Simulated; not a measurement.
# PrO3Ba, PBEsol +U with spin-orbit coupling: a self-consistent calculation at fixed positions

Program: an electronic-structure code (development build), plane waves with its own PAW datasets. The cell is a known structure type with other elements put in, at an estimated volume. It was generated, and needn't be a real material.

## Input

Lengths are in Å, energies in eV and positions fractional. Keys for the starting density, mixing and convergence are left out.

```yaml
crystal:
  lattice:
    - [4.52134555, 0.0, 0.0]
    - [0.0, 4.52134555, 0.0]
    - [0.0, 0.0, 4.52134555]
  atoms:
    - { symbol: Pr, position: [0.0, 0.0, 0.0] }
    - { symbol: O, position: [0.5, 0.0, 0.0] }
    - { symbol: O, position: [0.0, 0.5, 0.0] }
    - { symbol: O, position: [0.0, 0.0, 0.5] }
    - { symbol: Ba, position: [0.5, 0.5, 0.5] }
kpoints:
  mp_grid: { grid: [4, 4, 4], shift: [0.0, 0.0, 0.0] }
magnetization:
  noncollinear: true
  spin_orbit: true
scf:
  occupations: { method: fermi_dirac }
hamiltonian:
  pseudopotentials: { kind: paw_fr }
  xc: pbesol
  hubbard:
    projectors: all-electron-ortho-atomic
    sites: [{ species: Pr, l: f, u_eff: 7.01 }]
basis:
  ecutwfc: 420
```

## Result

- Free energy: -14401.3002 eV per cell, -2880.2600 eV per atom (its zero depends on the PAW datasets)
- Energy extrapolated to zero smearing: -14401.2765 eV per cell
- Valence electrons: 41
- k-points at the start of the run: 36 (the crystal's symmetry wasn't imposed)
- Spin: spinor wavefunctions, with every site's spin moment under 0.01 μB

Electrons near each atom are the smooth valence density's integral over a sphere (radii in Å: Pr 1.40, O 0.95, Ba 1.40). The spheres may overlap, only waves up to 11 Å⁻¹ are summed, and the values aren't ionic charges.

| Atom | Electrons |
|---|---|
| Pr 1 | 10.60 |
| O 2 | 5.59 |
| O 3 | 5.59 |
| O 4 | 5.59 |
| Ba 5 | 7.28 |

Eigenvalues of the Hubbard occupation matrices (spin and orbital together):

- Pr 1 4f: 0.00 0.00 0.02 0.02 0.02 0.02 0.02 0.02 0.04 0.04 0.04 0.04 0.85 0.85

Long-wave Fourier components of the smooth valence density, as its integral over the cell times exp(-iG·r), in electrons:

| h k l | d, Å | Re | Im |
|---|---|---|---|
| 0 0 1 | 4.521 | 8.10 | 0.00 |
| 0 1 0 | 4.521 | 8.10 | 0.00 |
| 1 0 0 | 4.521 | 8.10 | 0.00 |
| 0 1 1 | 3.197 | 5.12 | 0.00 |
| 0 1 -1 | 3.197 | 5.12 | 0.00 |
| 1 0 1 | 3.197 | 5.12 | 0.00 |
| 1 0 -1 | 3.197 | 5.12 | 0.00 |
| 1 1 0 | 3.197 | 5.12 | 0.00 |
| 1 -1 0 | 3.197 | 5.12 | 0.00 |
| 1 1 1 | 2.610 | -10.3 | 0.00 |
| 1 1 -1 | 2.610 | -10.3 | 0.00 |
| 1 -1 1 | 2.610 | -10.3 | 0.00 |
| 1 -1 -1 | 2.610 | -10.3 | 0.00 |
| 0 0 2 | 2.261 | 15.5 | 0.00 |

A later search on this cell and these settings reached a state 157 meV per atom lower, so the state above isn't the ground state. An open f shell has many self-consistent states, and a run often ends in a higher one.
